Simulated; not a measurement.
# Nd3B18, PBE: a self-consistent calculation at fixed positions

Program: an electronic-structure code (development build), plane waves with its own PAW datasets. The cell is a slab in vacuum. It was generated, and needn't be a real material.

## Input

Lengths are in Å, energies in eV and positions fractional. Keys for the starting density, mixing and convergence are left out.

```yaml
crystal:
  lattice:
    - [4.200172, 0.0, 0.0]
    - [-0.105577, 3.911141, 0.0]
    - [0.0, 0.0, 27.94666]
  atoms:
    - { symbol: Nd, position: [0.988131, 0.998389, 0.016205], spin: 3.0 }
    - { symbol: Nd, position: [0.964055, 0.865221, 0.161385], spin: -3.0 }
    - { symbol: Nd, position: [0.92403, 0.788549, 0.305336], spin: -3.0 }
    - { symbol: B, position: [0.496882, 0.461944, 0.044038] }
    - { symbol: B, position: [0.455043, 0.365545, 0.191443] }
    - { symbol: B, position: [0.417481, 0.262138, 0.336562] }
    - { symbol: B, position: [0.473619, 0.428007, 0.129125] }
    - { symbol: B, position: [0.431398, 0.326636, 0.275944] }
    - { symbol: B, position: [0.388937, 0.227104, 0.424037] }
    - { symbol: B, position: [0.175216, 0.439079, 0.086763] }
    - { symbol: B, position: [0.171799, 0.315782, 0.237609] }
    - { symbol: B, position: [0.14508, 0.216336, 0.381998] }
    - { symbol: B, position: [0.751848, 0.441788, 0.089923] }
    - { symbol: B, position: [0.747065, 0.353376, 0.233798] }
    - { symbol: B, position: [0.699002, 0.243814, 0.378778] }
    - { symbol: B, position: [0.472553, 0.128545, 0.087223] }
    - { symbol: B, position: [0.455492, 0.038836, 0.237464] }
    - { symbol: B, position: [0.412523, 0.948463, 0.38251] }
    - { symbol: B, position: [0.466045, 0.737774, 0.08797] }
    - { symbol: B, position: [0.454867, 0.628384, 0.237073] }
    - { symbol: B, position: [0.387752, 0.538223, 0.380527] }
kpoints:
  mp_grid: { grid: [4, 5, 1], shift: [0.0, 0.5, 0.0] }
magnetization:
  spin_polarized: true
scf:
  occupations: { method: fermi_dirac }
hamiltonian:
  pseudopotentials: { kind: paw }
  xc: pbe
basis:
  ecutwfc: 420
```

## Result

- Free energy: -24800.2847 eV per cell, -1180.9659 eV per atom (its zero depends on the PAW datasets)
- Energy extrapolated to zero smearing: -24800.0758 eV per cell
- Valence electrons: 96
- k-points at the start of the run: 11
- Spin: collinear
- Total spin moment of the cell: about -3.7 μB

Electrons near each atom are the smooth valence density's integral over a sphere (radii in Å: Nd 1.40, B 1.15). The spheres may overlap, only waves up to 11 Å⁻¹ are summed, and the values aren't ionic charges. The spin moments are the program's own, from other spheres that don't overlap.

| Atom | Electrons | Spin moment, μB |
|---|---|---|
| Nd 1 | 11.55 | 3.40 |
| Nd 2 | 11.58 | -3.27 |
| Nd 3 | 11.53 | -3.16 |
| B 4 | 3.38 | -0.02 |
| B 5 | 3.60 | 0.00 |
| B 6 | 3.73 | 0.00 |
| B 7 | 3.84 | 0.01 |
| B 8 | 4.10 | 0.00 |
| B 9 | 3.33 | -0.15 |
| B 10 | 3.57 | 0.00 |
| B 11 | 3.88 | 0.00 |
| B 12 | 3.93 | 0.01 |
| B 13 | 3.84 | 0.00 |
| B 14 | 3.64 | 0.00 |
| B 15 | 3.46 | 0.01 |
| B 16 | 3.89 | 0.00 |
| B 17 | 3.95 | 0.00 |
| B 18 | 4.03 | 0.01 |
| B 19 | 4.06 | 0.00 |
| B 20 | 4.08 | 0.00 |
| B 21 | 3.86 | 0.01 |

Long-wave Fourier components of the smooth valence density, as the integral over the cell of the density times exp(-iG·r), in electrons:

| h k l | d, Å | Re | Im |
|---|---|---|---|
| 0 0 1 | 27.947 | 20.0 | -65.0 |
| 0 0 2 | 13.973 | -10.6 | -7.47 |
| 0 0 3 | 9.316 | 14.6 | -10.9 |
| 0 0 4 | 6.987 | -2.41 | -11.2 |
| 0 0 5 | 5.589 | 6.04 | -1.33 |
| 0 0 6 | 4.658 | 4.50 | -6.46 |
| 1 0 0 | 4.199 | 5.68 | -0.78 |
| 1 0 1 | 4.152 | 8.33 | 1.09 |
| 1 0 -1 | 4.152 | 8.26 | 4.21 |
| 1 0 2 | 4.021 | 3.84 | -5.06 |
| 1 0 -2 | 4.021 | -0.71 | 1.06 |
| 0 0 7 | 3.992 | 6.53 | -2.83 |
| 0 1 0 | 3.911 | 7.12 | 0.66 |
| 0 1 1 | 3.873 | 7.03 | 1.54 |

This state isn't known to be the ground state. An open f shell has many self-consistent states, and a run often ends in a higher one.
